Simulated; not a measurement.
# NdBi2O4Cl, PBE: a self-consistent calculation at fixed positions

Program: an electronic-structure code (development build), plane waves with its own PAW datasets. The cell is strained, with displaced atoms. It was generated, and needn't be a real material.

## Input

Lengths are in Å, energies in eV and positions fractional. Keys for the starting density, mixing and convergence are left out.

```yaml
crystal:
  lattice:
    - [3.702372, 0.031052, 0.015224]
    - [0.031052, 3.867212, 0.030992]
    - [0.035015, 0.071279, 9.01907]
  atoms:
    - { symbol: Nd, position: [0.01983, 0.026753, 0.014536] }
    - { symbol: Bi, position: [0.509737, 0.508024, 0.728868] }
    - { symbol: Bi, position: [0.510147, 0.527552, 0.307778] }
    - { symbol: O, position: [0.51206, 0.013971, 0.827899] }
    - { symbol: O, position: [0.031338, 0.495458, 0.82951] }
    - { symbol: O, position: [0.474398, 0.02072, 0.18676] }
    - { symbol: O, position: [0.05023, 0.515766, 0.170789] }
    - { symbol: Cl, position: [0.987291, 0.041035, 0.508775] }
kpoints:
  mp_grid: { grid: [5, 5, 2], shift: [0.0, 0.0, 0.5] }
magnetization:
  spin_polarized: false
scf:
  occupations: { method: fermi_dirac }
  lower_state_search: "off"
hamiltonian:
  pseudopotentials: { kind: paw }
  xc: pbe
basis:
  ecutwfc: 420
```

## Result

- Free energy: -35475.8842 eV per cell, -4434.4855 eV per atom (its zero depends on the PAW datasets)
- Energy extrapolated to zero smearing: -35475.5849 eV per cell
- Valence electrons: 75
- k-points at the start of the run: 25
- Spin: not polarised

Electrons near each atom are the smooth valence density's integral over a sphere (radii in Å: Nd 1.40, Bi 1.40, O 0.95, Cl 1.28). The spheres may overlap, only waves up to 11 Å⁻¹ are summed, and the values aren't ionic charges.

| Atom | Electrons |
|---|---|
| Nd 1 | 11.58 |
| Bi 2 | 13.10 |
| Bi 3 | 12.79 |
| O 4 | 5.75 |
| O 5 | 5.80 |
| O 6 | 5.71 |
| O 7 | 5.72 |
| Cl 8 | 6.21 |

Long-wave Fourier components of the smooth valence density, as its integral over the cell times exp(-iG·r), in electrons:

| h k l | d, Å | Re | Im |
|---|---|---|---|
| 0 0 1 | 9.018 | 9.93 | -0.23 |
| 0 0 2 | 4.509 | -16.4 | 2.59 |
| 0 1 0 | 3.866 | -6.34 | -1.21 |
| 1 0 0 | 3.702 | -6.41 | -2.43 |
| 0 1 1 | 3.574 | 8.98 | -2.48 |
| 0 1 -1 | 3.533 | 6.35 | 0.20 |
| 1 0 1 | 3.434 | 6.61 | -3.63 |
| 1 0 -1 | 3.415 | 9.88 | -2.19 |
| 0 0 3 | 3.006 | -4.93 | -3.58 |
| 0 1 2 | 2.958 | 21.3 | -6.83 |
| 0 1 -2 | 2.912 | 22.2 | 1.10 |
| 1 0 2 | 2.872 | 21.5 | -4.65 |
| 1 0 -2 | 2.850 | 24.3 | 4.99 |
| 1 1 0 | 2.696 | 5.74 | -1.67 |

This state isn't known to be the ground state.
